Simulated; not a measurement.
# O6CaBa2W, r2SCAN with spin-orbit coupling: a self-consistent calculation at fixed positions

Program: an electronic-structure code (development build), plane waves with its own PAW datasets. The cell is strained, with displaced atoms. It was generated, and needn't be a real material.

## Input

Lengths are in Å, energies in eV and positions fractional. Keys for the starting density, mixing and convergence are left out.

```yaml
crystal:
  lattice:
    - [-0.037868, 5.92084, 0.020468]
    - [6.059792, -0.037868, -0.119166]
    - [3.095333, 2.926994, -4.193522]
  atoms:
    - { symbol: O, position: [0.265835, 0.198684, 0.006265] }
    - { symbol: O, position: [0.20842, 0.738433, 0.002395] }
    - { symbol: O, position: [0.70898, 0.765568, 0.998786] }
    - { symbol: O, position: [0.788684, 0.298782, 0.988918] }
    - { symbol: Ca, position: [0.493482, 0.491728, 0.024233] }
    - { symbol: Ba, position: [0.757484, 0.264738, 0.481784] }
    - { symbol: Ba, position: [0.263847, 0.758653, 0.472804] }
    - { symbol: W, position: [0.99283, 0.997342, 0.999536] }
    - { symbol: O, position: [0.242816, 0.230307, 0.545462] }
    - { symbol: O, position: [0.763664, 0.766294, 0.451943] }
kpoints:
  mp_grid: { grid: [4, 4, 4], shift: [0.0, 0.0, 0.0] }
magnetization:
  noncollinear: true
  spin_orbit: true
scf:
  occupations: { method: fermi_dirac }
hamiltonian:
  pseudopotentials: { kind: paw_fr }
  xc: r2scan
basis:
  ecutwfc: 500
```

## Result

- Free energy: -27520.4663 eV per cell, -2752.0466 eV per atom (its zero depends on the PAW datasets)
- Energy extrapolated to zero smearing: -27520.4663 eV per cell
- Valence electrons: 80
- k-points at the start of the run: 36
- Spin: spinor wavefunctions, with every site's spin moment under 0.01 μB

Electrons near each atom are the smooth valence density's integral over a sphere (radii in Å: O 0.95, Ca 1.40, Ba 1.40, W 1.40). The spheres may overlap, only waves up to 11 Å⁻¹ are summed, and the values aren't ionic charges.

| Atom | Electrons |
|---|---|
| O 1 | 5.69 |
| O 2 | 5.69 |
| O 3 | 5.71 |
| O 4 | 5.68 |
| Ca 5 | 9.14 |
| Ba 6 | 7.36 |
| Ba 7 | 7.37 |
| W 8 | 12.81 |
| O 9 | 5.78 |
| O 10 | 5.75 |

Long-wave Fourier components of the smooth valence density, as the integral over the cell of the density times exp(-iG·r), in electrons:

| h k l | d, Å | Re | Im |
|---|---|---|---|
| 0 1 1 | 4.984 | 5.73 | 1.39 |
| 1 0 0 | 4.832 | 3.85 | 0.04 |
| 1 0 1 | 4.802 | 5.08 | 1.28 |
| 0 1 0 | 4.798 | 3.80 | 0.30 |
| 1 -1 0 | 4.260 | 15.5 | -1.90 |
| 1 1 1 | 4.207 | 15.4 | -2.54 |
| 0 0 1 | 4.142 | 16.8 | -2.55 |
| 0 2 1 | 3.028 | 12.2 | 0.26 |
| 1 -1 -1 | 3.019 | 10.3 | -0.66 |
| 1 1 2 | 2.986 | 10.5 | -1.72 |
| 2 0 1 | 2.960 | 11.8 | -1.56 |
| 1 -1 1 | 2.922 | 9.76 | -1.32 |
| 1 1 0 | 2.918 | 9.29 | -2.47 |
| 1 -2 -1 | 2.605 | 6.76 | -0.89 |

This state isn't known to be the ground state.
